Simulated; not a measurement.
# Ga4Li4Se8, r2SCAN: a self-consistent calculation at fixed positions

Program: an electronic-structure code (development build), plane waves with its own PAW datasets. The cell is a known structure type with other elements put in, at an estimated volume. It was generated, and needn't be a real material.

## Input

Lengths are in Å, energies in eV and positions fractional. Keys for the starting density, mixing and convergence are left out.

```yaml
crystal:
  lattice:
    - [6.840013, 0.0, 0.0]
    - [0.0, 8.25731, 0.0]
    - [0.0, 0.0, 6.529376]
  atoms:
    - { symbol: Ga, position: [0.07347, 0.87402, 0.62281] }
    - { symbol: Ga, position: [0.92653, 0.12598, 0.12281] }
    - { symbol: Ga, position: [0.42653, 0.37402, 0.12281] }
    - { symbol: Ga, position: [0.57347, 0.62598, 0.62281] }
    - { symbol: Li, position: [0.417, 0.877, 0.116] }
    - { symbol: Li, position: [0.583, 0.123, 0.616] }
    - { symbol: Li, position: [0.083, 0.377, 0.616] }
    - { symbol: Li, position: [0.917, 0.623, 0.116] }
    - { symbol: Se, position: [0.0662, 0.8836, 0.9894] }
    - { symbol: Se, position: [0.9338, 0.1164, 0.4894] }
    - { symbol: Se, position: [0.4338, 0.3836, 0.4894] }
    - { symbol: Se, position: [0.5662, 0.6164, 0.9894] }
    - { symbol: Se, position: [0.9056, 0.6367, 0.508] }
    - { symbol: Se, position: [0.0944, 0.3633, 0.008] }
    - { symbol: Se, position: [0.5944, 0.1367, 0.008] }
    - { symbol: Se, position: [0.4056, 0.8633, 0.508] }
kpoints:
  mp_grid: { grid: [3, 2, 3], shift: [0.0, 0.0, 0.0] }
magnetization:
  spin_polarized: false
scf:
  occupations: { method: fermi_dirac }
  lower_state_search: "off"
hamiltonian:
  pseudopotentials: { kind: paw }
  xc: r2scan
basis:
  ecutwfc: 500
```

## Result

- Free energy: -59823.4586 eV per cell, -3738.9662 eV per atom (its zero depends on the PAW datasets)
- Energy extrapolated to zero smearing: -59823.4586 eV per cell
- Valence electrons: 192
- k-points at the start of the run: 8
- Spin: not polarised

Electrons near each atom are the smooth valence density's integral over a sphere (radii in Å: Ga 1.40, Li 1.40, Se 1.40). The spheres may overlap, only waves up to 11 Å⁻¹ are summed, and the values aren't ionic charges.

| Atom | Electrons |
|---|---|
| Ga 1 | 12.15 |
| Ga 2 | 12.15 |
| Ga 3 | 12.15 |
| Ga 4 | 12.15 |
| Li 5 | 2.75 |
| Li 6 | 2.75 |
| Li 7 | 2.75 |
| Li 8 | 2.75 |
| Se 9 | 15.16 |
| Se 10 | 15.16 |
| Se 11 | 15.16 |
| Se 12 | 15.16 |
| Se 13 | 15.14 |
| Se 14 | 15.14 |
| Se 15 | 15.14 |
| Se 16 | 15.14 |

Long-wave Fourier components of the smooth valence density, as its integral over the cell times exp(-iG·r), in electrons:

| h k l | d, Å | Re | Im |
|---|---|---|---|
| 1 1 0 | 5.268 | 29.9 | 0.00 |
| 1 -1 0 | 5.268 | 29.9 | 0.00 |
| 0 1 1 | 5.122 | -22.1 | -22.7 |
| 0 1 -1 | 5.122 | 22.1 | -22.7 |
| 0 2 0 | 4.129 | -2.30 | 0.00 |
| 1 1 1 | 4.100 | 9.01 | 10.2 |
| 1 1 -1 | 4.100 | -9.01 | 10.2 |
| 1 -1 1 | 4.100 | 9.01 | 10.2 |
| 1 -1 -1 | 4.100 | -9.01 | 10.2 |
| 1 2 0 | 3.535 | 67.4 | 0.00 |
| 1 -2 0 | 3.535 | -67.4 | 0.00 |
| 2 0 0 | 3.420 | 76.7 | 0.00 |
| 0 0 2 | 3.265 | 93.5 | -43.8 |
| 2 1 0 | 3.160 | 6.68 | 0.00 |

This state isn't known to be the ground state.
